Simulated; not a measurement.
# F6Rb2KC, PBE: a self-consistent calculation at fixed positions

Program: an electronic-structure code (development build), plane waves with its own PAW datasets. The cell is a known structure type with other elements put in, then strained and with its atoms displaced. It was generated, and needn't be a real material.

## Input

Lengths are in Å, energies in eV and positions fractional. Keys for the starting density, mixing and convergence are left out.

```yaml
crystal:
  lattice:
    - [0.097139, 4.272745, 4.382166]
    - [4.37214, 0.018865, 4.460441]
    - [4.35651, 4.33539, 0.034495]
  atoms:
    - { symbol: F, position: [0.798219, 0.230299, 0.214313] }
    - { symbol: F, position: [0.224124, 0.798293, 0.234775] }
    - { symbol: F, position: [0.20667, 0.781465, 0.790286] }
    - { symbol: F, position: [0.773087, 0.22376, 0.793755] }
    - { symbol: F, position: [0.197204, 0.221774, 0.788664] }
    - { symbol: F, position: [0.775234, 0.77549, 0.221787] }
    - { symbol: Rb, position: [0.246294, 0.222008, 0.268863] }
    - { symbol: Rb, position: [0.736664, 0.728601, 0.773271] }
    - { symbol: K, position: [0.515985, 0.494593, 0.493325] }
    - { symbol: C, position: [0.008564, 0.973766, 0.999982] }
kpoints:
  mp_grid: { grid: [4, 4, 4], shift: [0.5, 0.5, 0.0] }
magnetization:
  spin_polarized: false
scf:
  occupations: { method: fermi_dirac }
  lower_state_search: "off"
hamiltonian:
  pseudopotentials: { kind: paw }
  xc: pbe
basis:
  ecutwfc: 420
```

## Result

- Free energy: -13173.3286 eV per cell, -1317.3329 eV per atom (its zero depends on the PAW datasets)
- Energy extrapolated to zero smearing: -13173.2645 eV per cell
- Valence electrons: 73
- k-points at the start of the run: 32
- Spin: not polarised

Electrons near each atom are the smooth valence density's integral over a sphere (radii in Å: F 0.96, Rb 1.40, K 1.40, C 1.06). The spheres may overlap, only waves up to 11 Å⁻¹ are summed, and the values aren't ionic charges.

| Atom | Electrons |
|---|---|
| F 1 | 6.62 |
| F 2 | 6.62 |
| F 3 | 6.63 |
| F 4 | 6.62 |
| F 5 | 6.61 |
| F 6 | 6.62 |
| Rb 7 | 7.46 |
| Rb 8 | 7.45 |
| K 9 | 7.99 |
| C 10 | 2.94 |

Long-wave Fourier components of the smooth valence density, as its integral over the cell times exp(-iG·r), in electrons:

| h k l | d, Å | Re | Im |
|---|---|---|---|
| 1 1 1 | 5.066 | 1.27 | 0.19 |
| 0 1 0 | 5.035 | 3.44 | -0.12 |
| 0 0 1 | 5.014 | 4.28 | -0.78 |
| 1 0 0 | 4.917 | 4.39 | 0.83 |
| 1 1 0 | 4.403 | 11.1 | -5.17 |
| 0 1 1 | 4.314 | 10.7 | -1.09 |
| 1 0 1 | 4.294 | 10.6 | 1.66 |
| 1 2 1 | 3.122 | 5.40 | 0.52 |
| 0 1 -1 | 3.090 | 5.99 | 1.86 |
| 1 1 2 | 3.073 | 6.04 | 3.47 |
| 2 1 1 | 3.058 | 5.88 | -0.31 |
| 1 0 -1 | 3.042 | 6.91 | 0.71 |
| 1 -1 0 | 3.015 | 6.11 | -2.07 |
| 1 2 0 | 2.666 | -5.19 | -0.49 |

This state isn't known to be the ground state.
